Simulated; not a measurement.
# S6Pd4Sn2, r2SCAN: a self-consistent calculation at fixed positions

Program: an electronic-structure code (development build), plane waves with its own PAW datasets. The cell is disordered. It was generated, and needn't be a real material.

## Input

Lengths are in Å, energies in eV and positions fractional. Keys for the starting density, mixing and convergence are left out.

```yaml
crystal:
  lattice:
    - [7.145341, -0.435086, -0.559683]
    - [-0.774925, 7.499651, 0.285562]
    - [-0.217887, -0.250995, 5.305125]
  atoms:
    - { symbol: S, position: [0.440611, 0.046554, 0.626004] }
    - { symbol: S, position: [0.719679, 0.957289, 0.002401] }
    - { symbol: Pd, position: [0.893553, 0.572223, 0.524952] }
    - { symbol: Pd, position: [0.072395, 0.913641, 0.839499] }
    - { symbol: Pd, position: [0.377927, 0.782048, 0.194013] }
    - { symbol: Pd, position: [0.670077, 0.573196, 0.989581] }
    - { symbol: Sn, position: [0.479951, 0.195595, 0.132018] }
    - { symbol: Sn, position: [0.968118, 0.195367, 0.466062] }
    - { symbol: S, position: [0.108145, 0.284069, 0.995855] }
    - { symbol: S, position: [0.324876, 0.688567, 0.684426] }
    - { symbol: S, position: [0.357021, 0.369018, 0.541484] }
    - { symbol: S, position: [0.714138, 0.876337, 0.521108] }
kpoints:
  mp_grid: { grid: [3, 3, 4], shift: [0.5, 0.5, 0.5] }
magnetization:
  spin_polarized: false
scf:
  occupations: { method: fermi_dirac, width: 0.0191 }
  lower_state_search: "off"
hamiltonian:
  pseudopotentials: { kind: paw }
  xc: r2scan
basis:
  ecutwfc: 500
```

## Result

- Free energy: -45448.3580 eV per cell, -3787.3632 eV per atom (its zero depends on the PAW datasets)
- Energy extrapolated to zero smearing: -45448.3504 eV per cell
- Valence electrons: 136
- k-points at the start of the run: 18
- Spin: not polarised

Electrons near each atom are the smooth valence density's integral over a sphere (radii in Å: S 1.32, Pd 1.40, Sn 1.40). The spheres may overlap, only waves up to 11 Å⁻¹ are summed, and the values aren't ionic charges.

| Atom | Electrons |
|---|---|
| S 1 | 5.08 |
| S 2 | 5.07 |
| Pd 3 | 16.92 |
| Pd 4 | 16.95 |
| Pd 5 | 16.96 |
| Pd 6 | 16.90 |
| Sn 7 | 11.97 |
| Sn 8 | 11.96 |
| S 9 | 5.08 |
| S 10 | 5.00 |
| S 11 | 5.07 |
| S 12 | 5.04 |

Long-wave Fourier components of the smooth valence density, as its integral over the cell times exp(-iG·r), in electrons:

| h k l | d, Å | Re | Im |
|---|---|---|---|
| 0 1 0 | 7.439 | 3.10 | 15.5 |
| 1 0 0 | 7.032 | -0.57 | 3.23 |
| 1 -1 0 | 5.598 | 3.72 | -13.4 |
| 0 0 1 | 5.278 | 5.62 | 0.50 |
| 1 1 0 | 4.731 | 0.15 | -22.1 |
| 1 0 -1 | 4.483 | -20.8 | -25.7 |
| 0 1 -1 | 4.356 | 12.9 | 5.89 |
| 0 1 1 | 4.256 | 1.52 | 10.9 |
| 1 0 1 | 4.000 | -24.1 | 18.9 |
| 1 -1 -1 | 3.994 | 0.82 | -26.0 |
| 0 2 0 | 3.719 | -4.32 | -10.2 |
| 1 -1 1 | 3.703 | 26.5 | 4.21 |
| 1 1 -1 | 3.702 | 21.9 | -8.93 |
| 1 -2 0 | 3.542 | -8.05 | 18.7 |

This state isn't known to be the ground state.
